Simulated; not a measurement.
# W2Co2O8, r2SCAN with spin-orbit coupling: a self-consistent calculation at fixed positions

Program: an electronic-structure code (development build), plane waves with its own PAW datasets. The cell is a known structure type with other elements put in, then strained and with its atoms displaced. It was generated, and needn't be a real material.

## Input

Lengths are in Å, energies in eV and positions fractional. Keys for the starting density, mixing and convergence are left out.

```yaml
crystal:
  lattice:
    - [4.572954, 0.071425, -0.13473]
    - [0.087158, 5.75183, 0.143211]
    - [-0.185996, 0.12312, 4.855963]
  atoms:
    - { symbol: W, position: [0.004669, 0.192409, 0.26149] }
    - { symbol: W, position: [0.993256, 0.817444, 0.760684] }
    - { symbol: Co, position: [0.480476, 0.661389, 0.23587] }
    - { symbol: Co, position: [0.504696, 0.323773, 0.767857] }
    - { symbol: O, position: [0.22608, 0.911422, 0.073878] }
    - { symbol: O, position: [0.779129, 0.888548, 0.421595] }
    - { symbol: O, position: [0.795042, 0.090581, 0.938292] }
    - { symbol: O, position: [0.22098, 0.11858, 0.555875] }
    - { symbol: O, position: [0.264819, 0.37753, 0.094255] }
    - { symbol: O, position: [0.743402, 0.374429, 0.410642] }
    - { symbol: O, position: [0.762172, 0.617879, 0.897296] }
    - { symbol: O, position: [0.260382, 0.614194, 0.614349] }
kpoints:
  mp_grid: { grid: [4, 3, 4], shift: [0.5, 0.0, 0.0] }
magnetization:
  noncollinear: true
  spin_orbit: true
scf:
  occupations: { method: fermi_dirac }
hamiltonian:
  pseudopotentials: { kind: paw_fr }
  xc: r2scan
basis:
  ecutwfc: 500
```

## Result

- Free energy: -35554.0614 eV per cell, -2962.8385 eV per atom (its zero depends on the PAW datasets)
- Energy extrapolated to zero smearing: -35553.9384 eV per cell
- Valence electrons: 110
- k-points at the start of the run: 24
- Spin: spinor wavefunctions, with every site's spin moment under 0.01 μB

Electrons near each atom are the smooth valence density's integral over a sphere (radii in Å: W 1.40, Co 1.39, O 0.95). The spheres may overlap, only waves up to 11 Å⁻¹ are summed, and the values aren't ionic charges.

| Atom | Electrons |
|---|---|
| W 1 | 14.01 |
| W 2 | 13.73 |
| Co 3 | 16.60 |
| Co 4 | 16.68 |
| O 5 | 5.83 |
| O 6 | 5.79 |
| O 7 | 5.86 |
| O 8 | 5.94 |
| O 9 | 5.81 |
| O 10 | 5.82 |
| O 11 | 5.86 |
| O 12 | 5.75 |

Long-wave Fourier components of the smooth valence density, as the integral over the cell of the density times exp(-iG·r), in electrons:

| h k l | d, Å | Re | Im |
|---|---|---|---|
| 0 1 0 | 5.744 | -4.79 | -1.59 |
| 0 0 1 | 4.844 | 3.05 | -0.20 |
| 1 0 0 | 4.563 | -5.45 | -1.38 |
| 0 1 1 | 3.801 | 3.94 | 1.24 |
| 1 1 0 | 3.632 | 23.0 | 1.55 |
| 0 1 -1 | 3.612 | -5.19 | 1.37 |
| 1 -1 0 | 3.516 | 22.8 | 0.29 |
| 1 0 -1 | 3.442 | 0.38 | -0.77 |
| 1 0 1 | 3.212 | -4.41 | 0.00 |
| 1 -1 -1 | 2.967 | -32.0 | -1.10 |
| 1 1 -1 | 2.937 | 33.9 | 3.22 |
| 1 1 1 | 2.876 | -31.1 | 0.20 |
| 0 2 0 | 2.872 | -16.5 | -0.66 |
| 1 -1 1 | 2.737 | 33.1 | -1.10 |

A later search on this cell and these settings reached a lower state, so the state above isn't the ground state.
